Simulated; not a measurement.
# Li6Ce2Se4, PBE: a self-consistent calculation at fixed positions

Program: an electronic-structure code (development build), plane waves with its own PAW datasets. The cell is a known structure type with other elements put in, at an estimated volume. It was generated, and needn't be a real material.

## Input

Lengths are in Å, energies in eV and positions fractional. Keys for the starting density, mixing and convergence are left out.

```yaml
crystal:
  lattice:
    - [2.23287386, 3.86744879, 7.13679797]
    - [-2.23287386, 3.86744879, 0.0]
    - [2.23287386, 3.86744879, -7.13679797]
  atoms:
    - { symbol: Li, position: [0.49015, 0.3334, 0.84315], spin: 0.0 }
    - { symbol: Li, position: [0.99015, 0.3334, 0.34315], spin: 0.0 }
    - { symbol: Li, position: [0.00985, 0.6666, 0.65685], spin: 0.0 }
    - { symbol: Li, position: [0.50985, 0.6666, 0.15685], spin: 0.0 }
    - { symbol: Li, position: [0.25, 0.0, 0.75], spin: 0.0 }
    - { symbol: Li, position: [0.75, 0.0, 0.25], spin: 0.0 }
    - { symbol: Ce, position: [0.0, 0.0, 0.0], spin: 1.0 }
    - { symbol: Ce, position: [0.5, 0.0, 0.5], spin: 1.0 }
    - { symbol: Se, position: [0.29329, 0.3334, 0.04001], spin: 0.0 }
    - { symbol: Se, position: [0.79329, 0.3334, 0.54001], spin: 0.0 }
    - { symbol: Se, position: [0.20671, 0.6666, 0.45999], spin: 0.0 }
    - { symbol: Se, position: [0.70671, 0.6666, 0.95999], spin: 0.0 }
kpoints:
  mp_grid: { grid: [3, 5, 3], shift: [0.0, 0.5, 0.0] }
magnetization:
  spin_polarized: true
scf:
  occupations: { method: gaussian, width: 0.01 }
hamiltonian:
  pseudopotentials: { kind: paw }
  xc: pbe
basis:
  ecutwfc: 420
```

## Result

- Free energy: -36267.9767 eV per cell, -3022.3314 eV per atom (its zero depends on the PAW datasets)
- Energy extrapolated to zero smearing: -36267.9765 eV per cell
- Valence electrons: 106
- k-points at the start of the run: 23 (the crystal's symmetry wasn't imposed)
- Spin: collinear
- Total spin moment of the cell: about 3.1 μB

Electrons near each atom are the smooth valence density's integral over a sphere (radii in Å: Li 1.40, Ce 1.40, Se 1.40). The spheres may overlap, only waves up to 11 Å⁻¹ are summed, and the values aren't ionic charges. The spin moments are the program's own, from other spheres that don't overlap.

| Atom | Electrons | Spin moment, μB |
|---|---|---|
| Li 1 | 2.72 | 0.01 |
| Li 2 | 2.72 | 0.01 |
| Li 3 | 2.72 | 0.01 |
| Li 4 | 2.72 | 0.01 |
| Li 5 | 2.56 | 0.03 |
| Li 6 | 2.56 | 0.03 |
| Ce 7 | 9.38 | 1.18 |
| Ce 8 | 9.38 | 1.18 |
| Se 9 | 15.06 | -0.01 |
| Se 10 | 15.06 | -0.01 |
| Se 11 | 15.06 | -0.01 |
| Se 12 | 15.06 | -0.01 |

Long-wave Fourier components of the smooth valence density, as its integral over the cell times exp(-iG·r), in electrons:

| h k l | d, Å | Re | Im |
|---|---|---|---|
| 1 0 -1 | 7.137 | 7.03 | 0.00 |
| 0 1 0 | 3.868 | -12.1 | 0.00 |
| 1 0 1 | 3.868 | -12.1 | 0.00 |
| 1 1 1 | 3.867 | -12.1 | 0.00 |
| 2 0 -2 | 3.568 | -34.7 | 0.00 |
| 0 0 2 | 3.400 | 45.4 | 0.00 |
| 1 1 -1 | 3.400 | -25.1 | 0.00 |
| 1 -1 -1 | 3.400 | 45.4 | 0.00 |
| 2 0 0 | 3.400 | -25.2 | 0.00 |
| 0 1 2 | 3.400 | -25.1 | 0.00 |
| 2 1 0 | 3.400 | 45.4 | 0.00 |
| 2 1 -2 | 2.623 | 27.0 | 0.00 |
| 1 0 -3 | 2.623 | 35.3 | 0.00 |
| 2 -1 -2 | 2.623 | 35.3 | 0.00 |

This state isn't known to be the ground state. An open f shell has many self-consistent states, and a run often ends in a higher one.
